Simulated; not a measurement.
# KYbSe2, PBEsol: a self-consistent calculation at fixed positions

Program: an electronic-structure code (development build), plane waves with its own PAW datasets. The cell is strained, with displaced atoms. It was generated, and needn't be a real material.

## Input

Lengths are in Å, energies in eV and positions fractional. Keys for the starting density, mixing and convergence are left out.

```yaml
crystal:
  lattice:
    - [2.119715, 3.703185, -0.01612]
    - [-2.111496, 3.69844, 0.011662]
    - [-2.165365, 1.226492, 7.801378]
  atoms:
    - { symbol: K, position: [0.514571, 0.100656, 0.514696] }
    - { symbol: Yb, position: [0.967359, 0.967366, 0.014587] }
    - { symbol: Se, position: [0.336866, 0.354592, 0.843609] }
    - { symbol: Se, position: [0.694587, 0.554072, 0.192941] }
kpoints:
  mp_grid: { grid: [5, 5, 3], shift: [0.5, 0.5, 0.5] }
magnetization:
  spin_polarized: false
scf:
  occupations: { method: fermi_dirac }
  lower_state_search: "off"
hamiltonian:
  pseudopotentials: { kind: paw }
  xc: pbesol
basis:
  ecutwfc: 420
```

## Result

- Free energy: -26046.2871 eV per cell, -6511.5718 eV per atom (its zero depends on the PAW datasets)
- Energy extrapolated to zero smearing: -26046.1895 eV per cell
- Valence electrons: 65
- k-points at the start of the run: 38
- Spin: not polarised

Electrons near each atom are the smooth valence density's integral over a sphere (radii in Å: K 1.40, Yb 1.40, Se 1.40). The spheres may overlap, only waves up to 11 Å⁻¹ are summed, and the values aren't ionic charges.

| Atom | Electrons |
|---|---|
| K 1 | 7.84 |
| Yb 2 | 22.12 |
| Se 3 | 15.14 |
| Se 4 | 15.08 |

Long-wave Fourier components of the smooth valence density, as the integral over the cell of the density times exp(-iG·r), in electrons:

| h k l | d, Å | Re | Im |
|---|---|---|---|
| 0 0 1 | 7.788 | 28.0 | -2.89 |
| 0 0 2 | 3.894 | 9.81 | -1.12 |
| 1 1 0 | 3.656 | 7.89 | 10.3 |
| 0 1 1 | 3.631 | 17.3 | 6.57 |
| 1 0 0 | 3.625 | 1.29 | 5.28 |
| 1 1 1 | 3.527 | -2.11 | -0.28 |
| 1 0 -1 | 3.519 | -1.26 | 4.86 |
| 0 1 0 | 3.490 | 3.37 | -5.27 |
| 1 1 -1 | 3.128 | 36.0 | 10.3 |
| 0 1 2 | 3.123 | 41.6 | -2.23 |
| 1 0 1 | 3.095 | 34.8 | -1.93 |
| 1 0 -2 | 2.906 | -0.10 | 4.35 |
| 1 1 2 | 2.899 | -2.13 | 8.12 |
| 0 1 -1 | 2.871 | -6.27 | -0.23 |

This state isn't known to be the ground state.
